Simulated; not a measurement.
# Mn2S4Cs4, PBE: a self-consistent calculation at fixed positions

Program: an electronic-structure code (development build), plane waves with its own PAW datasets. The cell is strained, with displaced atoms. It was generated, and needn't be a real material.

## Input

Lengths are in Å, energies in eV and positions fractional. Keys for the starting density, mixing and convergence are left out.

```yaml
crystal:
  lattice:
    - [0.152173, -0.10653, 6.729053]
    - [7.724699, -0.209892, 0.180051]
    - [3.595689, 7.037273, -3.388946]
  atoms:
    - { symbol: Mn, position: [0.252314, 0.991042, 0.001739] }
    - { symbol: Mn, position: [0.741769, 0.003732, 0.991828] }
    - { symbol: S, position: [0.895629, 0.275704, 0.801451] }
    - { symbol: S, position: [0.10055, 0.726685, 0.196024] }
    - { symbol: S, position: [0.598021, 0.085467, 0.186574] }
    - { symbol: S, position: [0.408839, 0.918655, 0.813192] }
    - { symbol: Cs, position: [0.145647, 0.197425, 0.30652] }
    - { symbol: Cs, position: [0.849873, 0.805908, 0.705066] }
    - { symbol: Cs, position: [0.356909, 0.488322, 0.707056] }
    - { symbol: Cs, position: [0.652609, 0.506823, 0.300985] }
kpoints:
  mp_grid: { grid: [3, 3, 3], shift: [0.5, 0.0, 0.0] }
magnetization:
  spin_polarized: false
scf:
  occupations: { method: fermi_dirac }
  lower_state_search: "off"
hamiltonian:
  pseudopotentials: { kind: paw }
  xc: pbe
basis:
  ecutwfc: 420
```

## Result

- Free energy: -34093.2781 eV per cell, -3409.3278 eV per atom (its zero depends on the PAW datasets)
- Energy extrapolated to zero smearing: -34092.9929 eV per cell
- Valence electrons: 90
- k-points at the start of the run: 14
- Spin: not polarised

Electrons near each atom are the smooth valence density's integral over a sphere (radii in Å: Mn 1.40, S 1.32, Cs 1.40). The spheres may overlap, only waves up to 11 Å⁻¹ are summed, and the values aren't ionic charges.

| Atom | Electrons |
|---|---|
| Mn 1 | 14.03 |
| Mn 2 | 14.07 |
| S 3 | 5.17 |
| S 4 | 5.18 |
| S 5 | 5.21 |
| S 6 | 5.24 |
| Cs 7 | 6.68 |
| Cs 8 | 6.69 |
| Cs 9 | 6.69 |
| Cs 10 | 6.69 |

Long-wave Fourier components of the smooth valence density, as its integral over the cell times exp(-iG·r), in electrons:

| h k l | d, Å | Re | Im |
|---|---|---|---|
| 0 0 1 | 7.079 | 26.8 | 0.85 |
| 0 1 0 | 6.927 | 25.9 | 0.08 |
| 0 1 1 | 6.626 | 26.5 | 1.60 |
| 1 0 -1 | 6.144 | -0.37 | 0.63 |
| 1 0 0 | 6.002 | -1.14 | 0.62 |
| 1 1 0 | 5.182 | 0.48 | 0.06 |
| 1 -1 -1 | 4.958 | -1.70 | -0.44 |
| 1 1 -1 | 4.304 | 2.98 | 0.78 |
| 0 1 -1 | 4.123 | 32.3 | 0.23 |
| 1 -1 0 | 4.084 | -0.23 | -0.10 |
| 1 1 1 | 4.069 | -2.45 | 0.46 |
| 1 -1 -2 | 4.039 | -1.88 | -0.61 |
| 0 1 2 | 3.933 | 31.6 | 1.02 |
| 1 0 -2 | 3.918 | -0.04 | -0.64 |

This state isn't known to be the ground state.
